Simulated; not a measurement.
# Se4I4As4, a composed functional: a self-consistent calculation at fixed positions

Program: an electronic-structure code (development build), plane waves with its own PAW datasets. The cell is a slab in vacuum. It was generated, and needn't be a real material.

## Input

Lengths are in Å, energies in eV and positions fractional. Keys for the starting density, mixing and convergence are left out.

```yaml
crystal:
  lattice:
    - [9.039241, 0.0, 0.0]
    - [-0.634787, -9.238122, 0.0]
    - [0.0, 0.0, 20.33311298]
  atoms:
    - { symbol: Se, position: [0.093491, 0.158081, 0.44874047] }
    - { symbol: Se, position: [0.400947, 0.336773, 0.56387987] }
    - { symbol: Se, position: [0.895212, 0.82363, 0.43216371] }
    - { symbol: Se, position: [0.613114, 0.683911, 0.54004153] }
    - { symbol: I, position: [0.2312, 0.922651, 0.55063495] }
    - { symbol: I, position: [0.201326, 0.583384, 0.4425615] }
    - { symbol: I, position: [0.681953, 0.071966, 0.53883009] }
    - { symbol: I, position: [0.7605, 0.442027, 0.43101748] }
    - { symbol: As, position: [0.351152, 0.141565, 0.46660174] }
    - { symbol: As, position: [0.172068, 0.38581, 0.58196268] }
    - { symbol: As, position: [0.65207, 0.834472, 0.41803732] }
    - { symbol: As, position: [0.86465, 0.630461, 0.52824375] }
kpoints:
  mp_grid: { grid: [2, 2, 1], shift: [0.5, 0.5, 0.0] }
magnetization:
  spin_polarized: false
scf:
  occupations: { method: fermi_dirac }
  lower_state_search: "off"
hamiltonian:
  pseudopotentials: { kind: paw }
  xc: { exchange: { rpw86: 0.51, b88: 0.49 }, correlation: pbesol }
efield:
  axis: 3
  dipole_correction: true
  amplitude: -0.197
basis:
  ecutwfc: 420
```

## Result

- Free energy: -71767.8792 eV per cell, -5980.6566 eV per atom (its zero depends on the PAW datasets)
- Energy extrapolated to zero smearing: -71767.6560 eV per cell
- Valence electrons: 192
- k-points at the start of the run: 2
- Spin: not polarised

Electrons near each atom are the smooth valence density's integral over a sphere (radii in Å: Se 1.40, I 1.40, As 1.40). The spheres may overlap, only waves up to 11 Å⁻¹ are summed, and the values aren't ionic charges.

| Atom | Electrons |
|---|---|
| Se 1 | 14.78 |
| Se 2 | 15.00 |
| Se 3 | 14.97 |
| Se 4 | 14.83 |
| I 5 | 14.98 |
| I 6 | 14.97 |
| I 7 | 14.99 |
| I 8 | 15.00 |
| As 9 | 13.73 |
| As 10 | 13.83 |
| As 11 | 13.77 |
| As 12 | 13.77 |

Long-wave Fourier components of the smooth valence density, as the integral over the cell of the density times exp(-iG·r), in electrons:

| h k l | d, Å | Re | Im |
|---|---|---|---|
| 0 0 1 | 20.333 | -177 | -5.46 |
| 0 0 2 | 10.167 | 138 | 8.85 |
| 0 1 0 | 9.238 | -3.44 | 6.72 |
| 1 0 0 | 9.018 | 1.38 | -0.50 |
| 0 1 1 | 8.411 | 11.5 | -9.51 |
| 0 1 -1 | 8.411 | -7.30 | -2.96 |
| 1 0 1 | 8.244 | 11.4 | -8.85 |
| 1 0 -1 | 8.244 | -13.2 | 9.59 |
| 0 1 2 | 6.837 | -13.4 | 10.4 |
| 0 1 -2 | 6.837 | 16.2 | -0.47 |
| 0 0 3 | 6.778 | -83.0 | -8.86 |
| 1 0 2 | 6.746 | -19.8 | 17.3 |
| 1 0 -2 | 6.746 | 19.1 | -17.2 |
| 1 -1 0 | 6.686 | 32.0 | -8.79 |

This state isn't known to be the ground state.
